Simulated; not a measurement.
# Si3Li3Pb3, PBE: a self-consistent calculation at fixed positions

Program: an electronic-structure code (development build), plane waves with its own PAW datasets. The cell is a known structure type with other elements put in, at an estimated volume. It was generated, and needn't be a real material.

## Input

Lengths are in Å, energies in eV and positions fractional. Keys for the starting density, mixing and convergence are left out.

```yaml
crystal:
  lattice:
    - [2.306171, 3.994403, 0.0]
    - [-2.306171, 3.994403, 0.0]
    - [0.0, 0.0, 10.275622]
  atoms:
    - { symbol: Si, position: [0.0, 0.0, 0.3342] }
    - { symbol: Si, position: [0.0, 0.0, 0.6658] }
    - { symbol: Si, position: [0.0, 0.0, 0.0] }
    - { symbol: Li, position: [0.6667, 0.6666, 0.208] }
    - { symbol: Li, position: [0.6666, 0.6667, 0.792] }
    - { symbol: Li, position: [0.3333, 0.3334, 0.5] }
    - { symbol: Pb, position: [0.3333, 0.3334, 0.1533] }
    - { symbol: Pb, position: [0.3334, 0.3333, 0.8467] }
    - { symbol: Pb, position: [0.6667, 0.6666, 0.5] }
kpoints:
  mp_grid: { grid: [5, 5, 2], shift: [0.0, 0.0, 0.5] }
magnetization:
  spin_polarized: false
scf:
  occupations: { method: gaussian, width: 0.081 }
  lower_state_search: "off"
hamiltonian:
  pseudopotentials: { kind: paw }
  xc: pbe
basis:
  ecutwfc: 420
```

## Result

- Free energy: -38238.4828 eV per cell, -4248.7203 eV per atom (its zero depends on the PAW datasets)
- Energy extrapolated to zero smearing: -38238.4811 eV per cell
- Valence electrons: 63
- k-points at the start of the run: 25
- Spin: not polarised

Electrons near each atom are the smooth valence density's integral over a sphere (radii in Å: Si 1.40, Li 1.40, Pb 1.40). The spheres may overlap, only waves up to 11 Å⁻¹ are summed, and the values aren't ionic charges.

| Atom | Electrons |
|---|---|
| Si 1 | 2.90 |
| Si 2 | 2.90 |
| Si 3 | 2.87 |
| Li 4 | 2.75 |
| Li 5 | 2.75 |
| Li 6 | 2.73 |
| Pb 7 | 12.06 |
| Pb 8 | 12.06 |
| Pb 9 | 12.09 |

Long-wave Fourier components of the smooth valence density, as its integral over the cell times exp(-iG·r), in electrons:

| h k l | d, Å | Re | Im |
|---|---|---|---|
| 0 0 1 | 10.276 | 0.48 | 0.00 |
| 0 0 2 | 5.138 | 1.59 | 0.00 |
| 0 1 0 | 3.994 | -11.7 | -6.39 |
| 1 0 0 | 3.994 | -11.7 | -6.39 |
| 1 1 0 | 3.994 | -11.7 | 6.39 |
| 0 1 1 | 3.723 | -0.16 | -14.1 |
| 0 1 -1 | 3.723 | -0.17 | -14.1 |
| 1 0 1 | 3.723 | -0.17 | -14.1 |
| 1 0 -1 | 3.723 | -0.17 | -14.1 |
| 1 1 1 | 3.723 | -0.17 | 14.1 |
| 1 1 -1 | 3.723 | -0.17 | 14.1 |
| 0 0 3 | 3.425 | -25.3 | 0.00 |
| 0 1 2 | 3.154 | -0.51 | 7.14 |
| 0 1 -2 | 3.154 | -0.51 | 7.13 |

This state isn't known to be the ground state.
